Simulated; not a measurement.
# KC, a composed functional: a self-consistent calculation at fixed positions

Program: an electronic-structure code (development build), plane waves with its own PAW datasets. The cell is a known structure type with other elements put in, at an estimated volume. It was generated, and needn't be a real material.

## Input

Lengths are in Å, energies in eV and positions fractional. Keys for the starting density, mixing and convergence are left out.

```yaml
crystal:
  lattice:
    - [0.0, 2.767425, 2.767425]
    - [2.767425, 0.0, 2.767425]
    - [2.767425, 2.767425, 0.0]
  atoms:
    - { symbol: K, position: [0.0, 0.0, 0.0] }
    - { symbol: C, position: [0.25, 0.25, 0.25] }
kpoints:
  mp_grid: { grid: [3, 3, 3], shift: [0, 0, 0] }
magnetization:
  spin_polarized: false
scf:
  occupations: { method: fermi_dirac }
hamiltonian:
  pseudopotentials: { kind: paw }
  xc:
    exchange: pbe
    correlation: pbe
    exx: { coeff: 0.44, omega: 0.119 }
basis:
  ecutwfc: 420
```

## Result

The hybrid ran on the mesh above. Its free energy and density were then corrected to a 6×6×6 mesh, by adding the change that a PBE run showed between the two meshes.

- Free energy: -1781.3871 eV per cell, -890.6936 eV per atom (its zero depends on the PAW datasets)
- Valence electrons: 13
- k-points at the start of the run: 4
- Spin: not polarised

Electrons near each atom are the smooth valence density's integral over a sphere (radii in Å: K 1.40, C 1.06). The spheres may overlap, only waves up to 11 Å⁻¹ are summed, and the values aren't ionic charges.

| Atom | Electrons |
|---|---|
| K 1 | 8.12 |
| C 2 | 3.15 |

Long-wave Fourier components of the smooth valence density, as its integral over the cell times exp(-iG·r), in electrons:

| h k l | d, Å | Re | Im |
|---|---|---|---|
| 0 0 1 | 3.196 | 5.28 | -2.39 |
| 0 1 0 | 3.196 | 5.28 | -2.39 |
| 1 0 0 | 3.196 | 5.28 | -2.39 |
| 1 1 1 | 3.196 | 5.28 | 2.39 |
| 0 1 1 | 2.767 | 2.74 | 0.00 |
| 1 0 1 | 2.767 | 2.74 | 0.00 |
| 1 1 0 | 2.767 | 2.74 | 0.00 |
| 0 1 -1 | 1.957 | 3.82 | 0.00 |
| 1 0 -1 | 1.957 | 3.82 | 0.00 |
| 1 1 2 | 1.957 | 3.82 | 0.00 |
| 1 2 1 | 1.957 | 3.82 | 0.00 |
| 1 -1 0 | 1.957 | 3.82 | 0.00 |
| 2 1 1 | 1.957 | 3.82 | 0.00 |
| 0 1 2 | 1.669 | 1.95 | 0.61 |

A later search on this cell and these settings reached a state 383 meV per atom lower, so the state above isn't the ground state.
